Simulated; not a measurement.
# F4S4Ho4, PBEsol: a self-consistent calculation at fixed positions

Program: an electronic-structure code (development build), plane waves with its own PAW datasets. The cell is strained, with displaced atoms. It was generated, and needn't be a real material.

## Input

Lengths are in Å, energies in eV and positions fractional. Keys for the starting density, mixing and convergence are left out.

```yaml
crystal:
  lattice:
    - [7.646601, -0.086315, -0.056449]
    - [-0.043157, 3.915435, 0.016148]
    - [3.772177, -0.013908, 7.007315]
  atoms:
    - { symbol: F, position: [0.407683, 0.220218, 0.013836] }
    - { symbol: F, position: [0.91794, 0.276522, 0.962188] }
    - { symbol: F, position: [0.077867, 0.730629, 0.000391] }
    - { symbol: F, position: [0.631487, 0.800309, 0.002735] }
    - { symbol: S, position: [0.3508, 0.183777, 0.637613] }
    - { symbol: S, position: [0.789219, 0.277331, 0.630205] }
    - { symbol: S, position: [0.229825, 0.82208, 0.357259] }
    - { symbol: S, position: [0.696993, 0.808757, 0.337309] }
    - { symbol: Ho, position: [0.023203, 0.238438, 0.231275] }
    - { symbol: Ho, position: [0.501415, 0.283029, 0.227692] }
    - { symbol: Ho, position: [0.482355, 0.690062, 0.765466] }
    - { symbol: Ho, position: [0.98933, 0.751792, 0.773473] }
kpoints:
  mp_grid: { grid: [3, 5, 3], shift: [0.5, 0.5, 0.5] }
magnetization:
  spin_polarized: false
scf:
  occupations: { method: fermi_dirac }
  lower_state_search: "off"
hamiltonian:
  pseudopotentials: { kind: paw }
  xc: pbesol
basis:
  ecutwfc: 420
```

## Result

- Free energy: -51584.1455 eV per cell, -4298.6788 eV per atom (its zero depends on the PAW datasets)
- Energy extrapolated to zero smearing: -51582.7433 eV per cell
- Valence electrons: 136
- k-points at the start of the run: 23
- Spin: not polarised

Electrons near each atom are the smooth valence density's integral over a sphere (radii in Å: F 0.96, S 1.32, Ho 1.40). The spheres may overlap, only waves up to 11 Å⁻¹ are summed, and the values aren't ionic charges.

| Atom | Electrons |
|---|---|
| F 1 | 6.71 |
| F 2 | 6.70 |
| F 3 | 6.70 |
| F 4 | 6.68 |
| S 5 | 5.33 |
| S 6 | 5.28 |
| S 7 | 5.36 |
| S 8 | 5.23 |
| Ho 9 | 18.78 |
| Ho 10 | 18.96 |
| Ho 11 | 18.89 |
| Ho 12 | 18.83 |

Long-wave Fourier components of the smooth valence density, as its integral over the cell times exp(-iG·r), in electrons:

| h k l | d, Å | Re | Im |
|---|---|---|---|
| 0 0 1 | 7.035 | 23.1 | 0.14 |
| 1 0 0 | 6.758 | -1.40 | -1.29 |
| 1 0 1 | 6.677 | 0.46 | 2.54 |
| 1 0 -1 | 4.024 | 5.63 | -0.54 |
| 1 0 2 | 3.972 | 1.02 | 9.76 |
| 0 1 0 | 3.915 | -2.49 | -1.16 |
| 2 0 1 | 3.822 | 5.03 | 0.59 |
| 0 0 2 | 3.517 | -38.0 | 0.69 |
| 0 1 1 | 3.432 | -47.9 | -4.71 |
| 1 -1 0 | 3.422 | 7.29 | -3.38 |
| 0 1 -1 | 3.409 | 44.9 | 5.67 |
| 1 -1 1 | 3.400 | 2.31 | -3.31 |
| 2 0 0 | 3.379 | 55.9 | 2.23 |
| 1 1 1 | 3.354 | -5.24 | 8.96 |

This state isn't known to be the ground state.
